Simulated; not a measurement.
# Bi2Cd2I2Se4, r2SCAN: a self-consistent calculation at fixed positions

Program: an electronic-structure code (development build), plane waves with its own PAW datasets. The cell is strained, with displaced atoms. It was generated, and needn't be a real material.

## Input

Lengths are in Å, energies in eV and positions fractional. Keys for the starting density, mixing and convergence are left out.

```yaml
crystal:
  lattice:
    - [-0.01657, 4.241657, 0.002023]
    - [7.070418, -2.147824, 0.00772]
    - [0.148853, -0.005537, -10.114035]
  atoms:
    - { symbol: Bi, position: [0.334018, 0.502329, 0.295024] }
    - { symbol: Bi, position: [0.678663, 0.450297, 0.67172] }
    - { symbol: Cd, position: [0.956744, 0.989746, 0.500284] }
    - { symbol: Cd, position: [0.026979, 0.033942, 0.011134] }
    - { symbol: I, position: [0.356968, 0.729781, 0.919548] }
    - { symbol: I, position: [0.625947, 0.297158, 0.06028] }
    - { symbol: Se, position: [0.986462, 0.852077, 0.308659] }
    - { symbol: Se, position: [0.019667, 0.156716, 0.758719] }
    - { symbol: Se, position: [0.36762, 0.754876, 0.541655] }
    - { symbol: Se, position: [0.702979, 0.269721, 0.44167] }
kpoints:
  mp_grid: { grid: [5, 3, 2], shift: [0.0, 0.5, 0.5] }
magnetization:
  spin_polarized: false
scf:
  occupations: { method: gaussian, width: 0.0919 }
  lower_state_search: "off"
hamiltonian:
  pseudopotentials: { kind: paw }
  xc: r2scan
basis:
  ecutwfc: 500
```

## Result

- Free energy: -78329.3105 eV per cell, -7832.9311 eV per atom (its zero depends on the PAW datasets)
- Energy extrapolated to zero smearing: -78329.3105 eV per cell
- Valence electrons: 168
- k-points at the start of the run: 15
- Spin: not polarised

Electrons near each atom are the smooth valence density's integral over a sphere (radii in Å: Bi 1.40, Cd 1.40, I 1.40, Se 1.40). The spheres may overlap, only waves up to 11 Å⁻¹ are summed, and the values aren't ionic charges.

| Atom | Electrons |
|---|---|
| Bi 1 | 12.51 |
| Bi 2 | 12.57 |
| Cd 3 | 18.95 |
| Cd 4 | 18.56 |
| I 5 | 15.08 |
| I 6 | 15.13 |
| Se 7 | 15.14 |
| Se 8 | 14.92 |
| Se 9 | 14.96 |
| Se 10 | 15.02 |

Long-wave Fourier components of the smooth valence density, as its integral over the cell times exp(-iG·r), in electrons:

| h k l | d, Å | Re | Im |
|---|---|---|---|
| 0 0 1 | 10.114 | -15.4 | -1.02 |
| 0 1 0 | 7.061 | 20.2 | -6.09 |
| 0 1 1 | 5.827 | 6.40 | -7.20 |
| 0 1 -1 | 5.754 | -3.47 | -10.3 |
| 0 0 2 | 5.057 | 33.4 | 9.53 |
| 0 1 2 | 4.138 | 14.9 | 8.20 |
| 0 1 -2 | 4.085 | 40.5 | -4.30 |
| 1 -1 0 | 4.071 | 18.2 | 3.98 |
| 1 0 0 | 4.054 | 17.6 | 3.30 |
| 1 -1 -1 | 3.783 | 16.4 | 2.52 |
| 1 -1 1 | 3.770 | -10.8 | -6.20 |
| 1 0 1 | 3.767 | -2.02 | -12.1 |
| 1 0 -1 | 3.759 | -4.28 | -10.8 |
| 0 2 0 | 3.531 | -7.82 | 8.49 |

This state isn't known to be the ground state.
